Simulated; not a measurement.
# Be6Ga2, PBE: a self-consistent calculation at fixed positions

Program: an electronic-structure code (development build), plane waves with its own PAW datasets. The cell is a known structure type with other elements put in, then strained and with its atoms displaced. It was generated, and needn't be a real material.

## Input

Lengths are in Å, energies in eV and positions fractional. Keys for the starting density, mixing and convergence are left out.

```yaml
crystal:
  lattice:
    - [4.466899, -0.016276, -0.033248]
    - [-0.016276, 4.339481, 0.009123]
    - [-0.033248, 0.009123, 4.370192]
  atoms:
    - { symbol: Be, position: [0.260806, 0.00103, 0.512057] }
    - { symbol: Be, position: [0.50145, 0.764131, 0.016446] }
    - { symbol: Be, position: [0.750817, 0.007553, 0.487147] }
    - { symbol: Be, position: [0.513793, 0.246085, 0.997883] }
    - { symbol: Be, position: [0.989368, 0.499833, 0.743571] }
    - { symbol: Be, position: [0.993676, 0.496852, 0.25181] }
    - { symbol: Ga, position: [0.996472, 0.000935, 0.007058] }
    - { symbol: Ga, position: [0.516054, 0.50615, 0.500453] }
kpoints:
  mp_grid: { grid: [4, 4, 4], shift: [0.0, 0.0, 0.5] }
magnetization:
  spin_polarized: false
scf:
  occupations: { method: fermi_dirac }
  lower_state_search: "off"
hamiltonian:
  pseudopotentials: { kind: paw }
  xc: pbe
basis:
  ecutwfc: 420
```

## Result

- Free energy: -8120.3221 eV per cell, -1015.0403 eV per atom (its zero depends on the PAW datasets)
- Energy extrapolated to zero smearing: -8120.2944 eV per cell
- Valence electrons: 38
- k-points at the start of the run: 32
- Spin: not polarised

Electrons near each atom are the smooth valence density's integral over a sphere (radii in Å: Be 1.31, Ga 1.40). The spheres may overlap, only waves up to 11 Å⁻¹ are summed, and the values aren't ionic charges.

| Atom | Electrons |
|---|---|
| Be 1 | 1.96 |
| Be 2 | 2.02 |
| Be 3 | 2.03 |
| Be 4 | 2.02 |
| Be 5 | 2.00 |
| Be 6 | 2.01 |
| Ga 7 | 12.50 |
| Ga 8 | 12.51 |

Long-wave Fourier components of the smooth valence density, as its integral over the cell times exp(-iG·r), in electrons:

| h k l | d, Å | Re | Im |
|---|---|---|---|
| 1 0 0 | 4.466 | -0.04 | 1.59 |
| 0 0 1 | 4.370 | -0.06 | -0.56 |
| 0 1 0 | 4.339 | 0.15 | 0.26 |
| 1 0 -1 | 3.147 | 17.2 | -0.29 |
| 1 -1 0 | 3.124 | 17.1 | -0.38 |
| 1 1 0 | 3.101 | 17.1 | -1.23 |
| 1 0 1 | 3.100 | 17.3 | -1.05 |
| 0 1 1 | 3.085 | 17.4 | -0.83 |
| 0 1 -1 | 3.073 | 17.3 | 0.07 |
| 1 -1 -1 | 2.558 | -0.15 | 1.09 |
| 1 1 -1 | 2.538 | 0.05 | 1.63 |
| 1 -1 1 | 2.525 | 0.11 | 0.41 |
| 1 1 1 | 2.520 | 0.10 | 0.94 |
| 2 0 0 | 2.233 | 15.3 | -1.15 |

This state isn't known to be the ground state.
